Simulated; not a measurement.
# Si2YIr3, r2SCAN with spin-orbit coupling: a self-consistent calculation at fixed positions

Program: an electronic-structure code (development build), plane waves with its own PAW datasets. The cell is a known structure type with other elements put in, then strained and with its atoms displaced. It was generated, and needn't be a real material.

## Input

Lengths are in Å, energies in eV and positions fractional. Keys for the starting density, mixing and convergence are left out.

```yaml
crystal:
  lattice:
    - [2.829123, 5.017019, -0.063562]
    - [2.95317, -5.088718, 0.033248]
    - [0.039169, 0.031651, -3.399445]
  atoms:
    - { symbol: Si, position: [0.327347, 0.643719, 0.936709] }
    - { symbol: Si, position: [0.693214, 0.355624, 0.958374] }
    - { symbol: "Y", position: [0.991107, 0.0083, 0.979011] }
    - { symbol: Ir, position: [0.516537, 0.012028, 0.497929] }
    - { symbol: Ir, position: [0.982292, 0.496584, 0.5301] }
    - { symbol: Ir, position: [0.48306, 0.492711, 0.503268] }
kpoints:
  mp_grid: { grid: [4, 4, 5], shift: [0.0, 0.0, 0.0] }
magnetization:
  noncollinear: true
  spin_orbit: true
scf:
  occupations: { method: methfessel_paxton, width: 0.087 }
hamiltonian:
  pseudopotentials: { kind: paw_fr }
  xc: r2scan
basis:
  ecutwfc: 500
```

## Result

- Free energy: -40907.7636 eV per cell, -6817.9606 eV per atom (its zero depends on the PAW datasets)
- Energy extrapolated to zero smearing: -40907.7636 eV per cell
- Valence electrons: 70
- k-points at the start of the run: 42
- Spin: spinor wavefunctions, with every site's spin moment under 0.01 μB

Electrons near each atom are the smooth valence density's integral over a sphere (radii in Å: Si 1.40, Y 1.40, Ir 1.40). The spheres may overlap, only waves up to 11 Å⁻¹ are summed, and the values aren't ionic charges.

| Atom | Electrons |
|---|---|
| Si 1 | 4.53 |
| Si 2 | 4.84 |
| Y 3 | 8.71 |
| Ir 4 | 16.16 |
| Ir 5 | 16.59 |
| Ir 6 | 16.39 |

Long-wave Fourier components of the smooth valence density, as its integral over the cell times exp(-iG·r), in electrons:

| h k l | d, Å | Re | Im |
|---|---|---|---|
| 0 1 0 | 5.072 | -9.13 | -2.44 |
| 1 -1 0 | 5.051 | -8.32 | 1.03 |
| 1 0 0 | 4.964 | -7.92 | 2.10 |
| 0 0 1 | 3.399 | -24.6 | 4.12 |
| 1 -2 0 | 2.942 | -2.99 | 0.70 |
| 1 1 0 | 2.890 | -2.87 | 1.78 |
| 2 -1 0 | 2.879 | -2.87 | -4.35 |
| 1 -1 1 | 2.845 | 13.2 | -0.66 |
| 1 0 1 | 2.836 | 13.5 | 1.42 |
| 0 1 1 | 2.830 | 12.9 | -0.90 |
| 0 1 -1 | 2.816 | 12.9 | 2.97 |
| 1 -1 -1 | 2.795 | 13.0 | 1.65 |
| 1 0 -1 | 2.773 | 13.4 | -2.67 |
| 0 2 0 | 2.536 | 28.5 | -0.58 |

This state isn't known to be the ground state.
